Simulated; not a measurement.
# Pr8Se6O8S, a composed functional: a self-consistent calculation at fixed positions

Program: an electronic-structure code (development build), plane waves with its own PAW datasets. The cell is a crystal's, with a point defect. It was generated, and needn't be a real material.

## Input

Lengths are in Å, energies in eV and positions fractional. Keys for the starting density, mixing and convergence are left out.

```yaml
crystal:
  lattice:
    - [-8.735131, -0.047142, -0.046517]
    - [-0.044681, -8.200502, -0.052639]
    - [0.046542, 2.092357, 6.662603]
  atoms:
    - { symbol: Pr, position: [0.012739, 0.006249, 0.997514] }
    - { symbol: Pr, position: [0.004852, 0.481316, 0.011652] }
    - { symbol: Pr, position: [0.499527, 0.992015, 0.028568] }
    - { symbol: Pr, position: [0.551166, 0.514844, 0.016096] }
    - { symbol: Pr, position: [0.768676, 0.339031, 0.382901] }
    - { symbol: Pr, position: [0.778219, 0.860548, 0.39354] }
    - { symbol: Pr, position: [0.243609, 0.332306, 0.3502] }
    - { symbol: Pr, position: [0.254394, 0.835319, 0.371707] }
    - { symbol: Se, position: [0.661614, 0.180148, 0.706145] }
    - { symbol: Se, position: [0.651185, 0.678453, 0.728983] }
    - { symbol: Se, position: [0.346839, 0.185726, 0.700028] }
    - { symbol: Se, position: [0.332129, 0.699807, 0.725729] }
    - { symbol: Se, position: [0.021972, 0.169656, 0.661566] }
    - { symbol: Se, position: [0.997489, 0.649012, 0.592645] }
    - { symbol: O, position: [0.756425, 0.056346, 0.164481] }
    - { symbol: O, position: [0.770243, 0.566953, 0.15302] }
    - { symbol: O, position: [0.265619, 0.023022, 0.13696] }
    - { symbol: O, position: [0.23142, 0.547706, 0.168684] }
    - { symbol: O, position: [0.989728, 0.265996, 0.13831] }
    - { symbol: O, position: [0.009238, 0.813956, 0.185597] }
    - { symbol: O, position: [0.501015, 0.321636, 0.23441] }
    - { symbol: O, position: [0.510639, 0.804601, 0.250668] }
    - { symbol: S, position: [0.525215, 0.880719, 0.587307] }
kpoints:
  mp_grid: { grid: [2, 3, 3], shift: [0.5, 0.0, 0.0] }
magnetization:
  spin_polarized: false
scf:
  occupations: { method: gaussian, width: 0.0183 }
  lower_state_search: "off"
hamiltonian:
  pseudopotentials: { kind: paw }
  xc: { exchange: { rpbe: 0.77, b88: 0.23 }, correlation: pbesol }
total_charge: 1
basis:
  ecutwfc: 420
```

## Result

- Free energy: -94082.0742 eV per cell, -4090.5250 eV per atom (its zero depends on the PAW datasets)
- Energy extrapolated to zero smearing: -94082.0556 eV per cell
- Valence electrons: 253
- k-points at the start of the run: 9
- Spin: not polarised

Electrons near each atom are the smooth valence density's integral over a sphere (radii in Å: Pr 1.40, Se 1.40, O 0.95, S 1.32). The spheres may overlap, only waves up to 11 Å⁻¹ are summed, and the values aren't ionic charges.

| Atom | Electrons |
|---|---|
| Pr 1 | 10.52 |
| Pr 2 | 10.48 |
| Pr 3 | 10.43 |
| Pr 4 | 10.45 |
| Pr 5 | 10.32 |
| Pr 6 | 10.40 |
| Pr 7 | 10.31 |
| Pr 8 | 10.38 |
| Se 9 | 14.98 |
| Se 10 | 15.03 |
| Se 11 | 14.89 |
| Se 12 | 14.93 |
| Se 13 | 14.98 |
| Se 14 | 14.94 |
| O 15 | 5.61 |
| O 16 | 5.69 |
| O 17 | 5.67 |
| O 18 | 5.63 |
| O 19 | 5.75 |
| O 20 | 5.61 |
| O 21 | 5.58 |
| O 22 | 5.62 |
| S 23 | 5.49 |

Long-wave Fourier components of the smooth valence density, as its integral over the cell times exp(-iG·r), in electrons:

| h k l | d, Å | Re | Im |
|---|---|---|---|
| 1 0 0 | 8.734 | -3.01 | 1.13 |
| 0 1 0 | 7.808 | 6.33 | 2.95 |
| 0 0 1 | 6.649 | -5.34 | 6.73 |
| 0 1 -1 | 6.058 | -3.70 | -7.10 |
| 1 1 0 | 5.842 | -5.06 | -11.2 |
| 1 -1 0 | 5.801 | -5.93 | 3.22 |
| 1 0 -1 | 5.317 | -4.32 | 11.9 |
| 1 0 1 | 5.264 | -4.44 | -11.1 |
| 1 1 -1 | 5.013 | -1.80 | -9.33 |
| 1 -1 1 | 4.943 | 2.30 | 2.11 |
| 0 1 1 | 4.437 | 0.16 | -1.32 |
| 2 0 0 | 4.367 | 7.66 | -6.33 |
| 1 -1 -1 | 3.960 | 8.80 | 0.66 |
| 1 1 1 | 3.951 | 13.8 | -10.8 |

This state isn't known to be the ground state.
